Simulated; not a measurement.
# WPt, a composed functional: a self-consistent calculation at fixed positions

Program: an electronic-structure code (development build), plane waves with its own PAW datasets. The cell is a known structure type with other elements put in, then strained and with its atoms displaced. It was generated, and needn't be a real material.

## Input

Lengths are in Å, energies in eV and positions fractional. Keys for the starting density, mixing and convergence are left out.

```yaml
crystal:
  lattice:
    - [-6.0e-06, 2.478188, 2.478223]
    - [2.47813, 3.3e-05, 2.478184]
    - [2.47818, 2.478198, -1.6e-05]
  atoms:
    - { symbol: W, position: [0.015167, 0.022647, 0.982005] }
    - { symbol: Pt, position: [0.52819, 0.499137, 0.483027] }
kpoints:
  mp_grid: { grid: [6, 6, 6], shift: [0.0, 0.0, 0.0] }
magnetization:
  spin_polarized: false
scf:
  occupations: { method: fermi_dirac }
  lower_state_search: "off"
hamiltonian:
  pseudopotentials: { kind: paw }
  xc: { exchange: slater, correlation: lda }
basis:
  ecutwfc: 420
```

## Result

- Free energy: -22372.5110 eV per cell, -11186.2555 eV per atom (its zero depends on the PAW datasets)
- Energy extrapolated to zero smearing: -22372.4627 eV per cell
- Valence electrons: 32
- k-points at the start of the run: 112
- Spin: not polarised

Electrons near each atom are the smooth valence density's integral over a sphere (radii in Å: W 1.40, Pt 1.40). The spheres may overlap, only waves up to 11 Å⁻¹ are summed, and the values aren't ionic charges.

| Atom | Electrons |
|---|---|
| W 1 | 12.93 |
| Pt 2 | 17.82 |

Long-wave Fourier components of the smooth valence density, as its integral over the cell times exp(-iG·r), in electrons:

| h k l | d, Å | Re | Im |
|---|---|---|---|
| 0 0 1 | 2.862 | -3.43 | -0.32 |
| 1 0 0 | 2.862 | -3.31 | 1.18 |
| 1 1 1 | 2.862 | -3.47 | -0.19 |
| 0 1 0 | 2.861 | -3.51 | -1.06 |
| 1 1 0 | 2.478 | 14.2 | -2.83 |
| 1 0 1 | 2.478 | 14.4 | -0.52 |
| 0 1 1 | 2.478 | 14.4 | 0.82 |
| 1 0 -1 | 1.752 | 7.52 | -1.97 |
| 2 1 1 | 1.752 | 7.57 | -1.80 |
| 1 1 2 | 1.752 | 7.77 | 0.17 |
| 0 1 -1 | 1.752 | 7.66 | -1.22 |
| 1 2 1 | 1.752 | 7.66 | -1.05 |
| 1 -1 0 | 1.752 | 7.69 | -0.76 |
| 2 1 0 | 1.494 | -1.34 | 0.54 |

This state isn't known to be the ground state.
